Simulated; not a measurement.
# Ag5Cs, PBE: a self-consistent calculation at fixed positions

Program: an electronic-structure code (development build), plane waves with its own PAW datasets. The cell is a known structure type with other elements put in, then strained and with its atoms displaced. It was generated, and needn't be a real material.

## Input

Lengths are in Å, energies in eV and positions fractional. Keys for the starting density, mixing and convergence are left out.

```yaml
crystal:
  lattice:
    - [3.017827, 5.09453, -0.03412]
    - [-2.844229, 4.994303, 0.0235]
    - [-0.045613, -0.004854, 4.724688]
  atoms:
    - { symbol: Ag, position: [0.522296, 0.542535, 0.458587] }
    - { symbol: Ag, position: [0.551298, 0.99377, 0.551422] }
    - { symbol: Ag, position: [0.079584, 0.4795, 0.507299] }
    - { symbol: Ag, position: [0.340842, 0.342668, 0.004162] }
    - { symbol: Ag, position: [0.700338, 0.61053, 0.968003] }
    - { symbol: Cs, position: [0.0003, 0.011416, 0.997039] }
kpoints:
  mp_grid: { grid: [4, 4, 4], shift: [0.5, 0.0, 0.5] }
magnetization:
  spin_polarized: false
scf:
  occupations: { method: fermi_dirac }
  lower_state_search: "off"
hamiltonian:
  pseudopotentials: { kind: paw }
  xc: pbe
basis:
  ecutwfc: 420
```

## Result

- Free energy: -43622.4392 eV per cell, -7270.4065 eV per atom (its zero depends on the PAW datasets)
- Energy extrapolated to zero smearing: -43622.4132 eV per cell
- Valence electrons: 104
- k-points at the start of the run: 32
- Spin: not polarised

Electrons near each atom are the smooth valence density's integral over a sphere (radii in Å: Ag 1.40, Cs 1.40). The spheres may overlap, only waves up to 11 Å⁻¹ are summed, and the values aren't ionic charges.

| Atom | Electrons |
|---|---|
| Ag 1 | 18.08 |
| Ag 2 | 18.04 |
| Ag 3 | 18.05 |
| Ag 4 | 18.06 |
| Ag 5 | 18.08 |
| Cs 6 | 6.73 |

Long-wave Fourier components of the smooth valence density, as its integral over the cell times exp(-iG·r), in electrons:

| h k l | d, Å | Re | Im |
|---|---|---|---|
| 1 0 0 | 5.143 | -25.3 | 1.40 |
| 1 1 0 | 5.042 | -22.7 | 3.34 |
| 0 1 0 | 4.992 | -31.1 | -0.73 |
| 0 0 1 | 4.724 | -9.28 | 4.56 |
| 1 0 -1 | 3.510 | 9.44 | 2.54 |
| 0 1 1 | 3.459 | -1.91 | -0.06 |
| 1 1 -1 | 3.450 | 6.34 | 5.31 |
| 1 0 1 | 3.449 | 2.24 | 1.19 |
| 1 1 1 | 3.445 | 6.39 | -12.5 |
| 0 1 -1 | 3.405 | 0.46 | -10.7 |
| 2 1 0 | 2.960 | 19.3 | 5.96 |
| 1 -1 0 | 2.929 | 16.4 | 6.95 |
| 1 2 0 | 2.873 | 16.0 | 11.0 |
| 2 0 0 | 2.571 | 13.9 | -15.5 |

This state isn't known to be the ground state.
